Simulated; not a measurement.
# Rh3Ho3In3, a composed functional: a self-consistent calculation at fixed positions

Program: an electronic-structure code (development build), plane waves with its own PAW datasets. The cell is strained, with displaced atoms. It was generated, and needn't be a real material.

## Input

Lengths are in Å, energies in eV and positions fractional. Keys for the starting density, mixing and convergence are left out.

```yaml
crystal:
  lattice:
    - [7.739907, 0.205022, -0.099557]
    - [-3.692399, 6.337232, 0.372915]
    - [-0.051392, 0.192613, 3.785415]
  atoms:
    - { symbol: Rh, position: [0.362037, 0.69459, 0.978299] }
    - { symbol: Rh, position: [0.689958, 0.329874, 0.999888] }
    - { symbol: Ho, position: [0.415289, 0.011389, 0.498321] }
    - { symbol: Ho, position: [0.609052, 0.601087, 0.506504] }
    - { symbol: Ho, position: [0.981758, 0.400335, 0.575688] }
    - { symbol: In, position: [0.745885, 0.978526, 0.987511] }
    - { symbol: In, position: [0.157142, 0.258317, 0.989667] }
    - { symbol: In, position: [0.961639, 0.693584, 0.950301] }
    - { symbol: Rh, position: [0.018206, 0.992211, 0.514763] }
kpoints:
  mp_grid: { grid: [3, 3, 5], shift: [0.5, 0.0, 0.0] }
magnetization:
  spin_polarized: false
scf:
  occupations: { method: fermi_dirac }
  lower_state_search: standard
hamiltonian:
  pseudopotentials: { kind: paw }
  xc: { exchange: r2scan, correlation: pbesol }
basis:
  ecutwfc: 500
```

## Result

- Free energy: -70152.7510 eV per cell, -7794.7501 eV per atom (its zero depends on the PAW datasets)
- Energy extrapolated to zero smearing: -70152.1855 eV per cell
- Valence electrons: 153
- k-points at the start of the run: 23
- Spin: not polarised

Electrons near each atom are the smooth valence density's integral over a sphere (radii in Å: Rh 1.40, Ho 1.40, In 1.40). The spheres may overlap, only waves up to 11 Å⁻¹ are summed, and the values aren't ionic charges.

| Atom | Electrons |
|---|---|
| Rh 1 | 16.32 |
| Rh 2 | 16.51 |
| Ho 3 | 18.94 |
| Ho 4 | 18.95 |
| Ho 5 | 19.21 |
| In 6 | 11.72 |
| In 7 | 11.83 |
| In 8 | 11.84 |
| Rh 9 | 16.55 |

Long-wave Fourier components of the smooth valence density, as its integral over the cell times exp(-iG·r), in electrons:

| h k l | d, Å | Re | Im |
|---|---|---|---|
| 1 0 0 | 6.789 | 4.75 | 10.0 |
| 1 -1 0 | 6.460 | -6.24 | 3.42 |
| 0 1 0 | 6.408 | -2.18 | 1.38 |
| 2 -1 0 | 3.864 | 18.4 | 9.42 |
| 1 1 0 | 3.831 | 1.32 | -27.7 |
| 0 0 1 | 3.770 | -5.55 | 14.7 |
| 1 -2 0 | 3.653 | 7.11 | -15.3 |
| 0 1 1 | 3.404 | -8.77 | -5.49 |
| 2 0 0 | 3.394 | 21.0 | -1.62 |
| 1 -1 -1 | 3.371 | -6.59 | 15.6 |
| 1 0 1 | 3.334 | -1.32 | 12.4 |
| 1 0 -1 | 3.259 | 0.04 | -5.64 |
| 2 -2 0 | 3.230 | 16.1 | 8.73 |
| 0 2 0 | 3.204 | 12.7 | -0.85 |

This state isn't known to be the ground state.
